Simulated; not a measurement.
# I2O2Br2, PBE0: a self-consistent calculation at fixed positions

Program: an electronic-structure code (development build), plane waves with its own PAW datasets. The cell is strained, with displaced atoms. It was generated, and needn't be a real material.

## Input

Lengths are in Å, energies in eV and positions fractional. Keys for the starting density, mixing and convergence are left out.

```yaml
crystal:
  lattice:
    - [4.019372, -0.099425, 0.056944]
    - [-0.08867, 3.51181, -0.003311]
    - [0.121637, -0.007929, 8.335172]
  atoms:
    - { symbol: I, position: [0.052823, 0.455378, 0.133421] }
    - { symbol: I, position: [0.498078, 0.940087, 0.888793] }
    - { symbol: O, position: [0.044025, 0.998961, 0.983811] }
    - { symbol: O, position: [0.474129, 0.543957, 0.048969] }
    - { symbol: Br, position: [0.027447, 0.017028, 0.327586] }
    - { symbol: Br, position: [0.538656, 0.495105, 0.665368] }
kpoints:
  mp_grid: { grid: [3, 3, 1], shift: [0, 0, 0] }
magnetization:
  spin_polarized: false
scf:
  occupations: { method: fermi_dirac }
hamiltonian:
  pseudopotentials: { kind: paw }
  xc: pbe0
basis:
  ecutwfc: 420
```

## Result

The hybrid ran on the mesh above. Its free energy and density were then corrected to a 5×5×2 mesh, by adding the change that a PBE run showed between the two meshes.

- Free energy: -21721.8711 eV per cell, -3620.3118 eV per atom (its zero depends on the PAW datasets)
- Valence electrons: 60
- k-points at the start of the run: 5
- Spin: not polarised

Electrons near each atom are the smooth valence density's integral over a sphere (radii in Å: I 1.40, O 0.95, Br 1.40). The spheres may overlap, only waves up to 11 Å⁻¹ are summed, and the values aren't ionic charges.

| Atom | Electrons |
|---|---|
| I 1 | 15.91 |
| I 2 | 15.59 |
| O 3 | 5.84 |
| O 4 | 5.96 |
| Br 5 | 6.49 |
| Br 6 | 6.25 |

Long-wave Fourier components of the smooth valence density, as its integral over the cell times exp(-iG·r), in electrons:

| h k l | d, Å | Re | Im |
|---|---|---|---|
| 0 0 1 | 8.333 | 27.4 | -2.78 |
| 0 0 2 | 4.166 | 5.37 | -2.27 |
| 1 0 0 | 4.014 | -0.78 | -5.99 |
| 1 0 1 | 3.658 | -5.48 | -24.9 |
| 1 0 -1 | 3.577 | 2.74 | 15.0 |
| 0 1 0 | 3.509 | -0.21 | 1.85 |
| 0 1 -1 | 3.235 | 5.78 | -7.70 |
| 0 1 1 | 3.233 | -3.22 | 12.6 |
| 1 0 2 | 2.933 | -4.52 | -12.3 |
| 1 0 -2 | 2.850 | -0.06 | 9.67 |
| 0 0 3 | 2.777 | -0.85 | 0.92 |
| 1 -1 0 | 2.710 | -3.86 | 8.29 |
| 0 1 -2 | 2.685 | 7.95 | -22.1 |
| 0 1 2 | 2.683 | -1.85 | 25.8 |

This state isn't known to be the ground state.
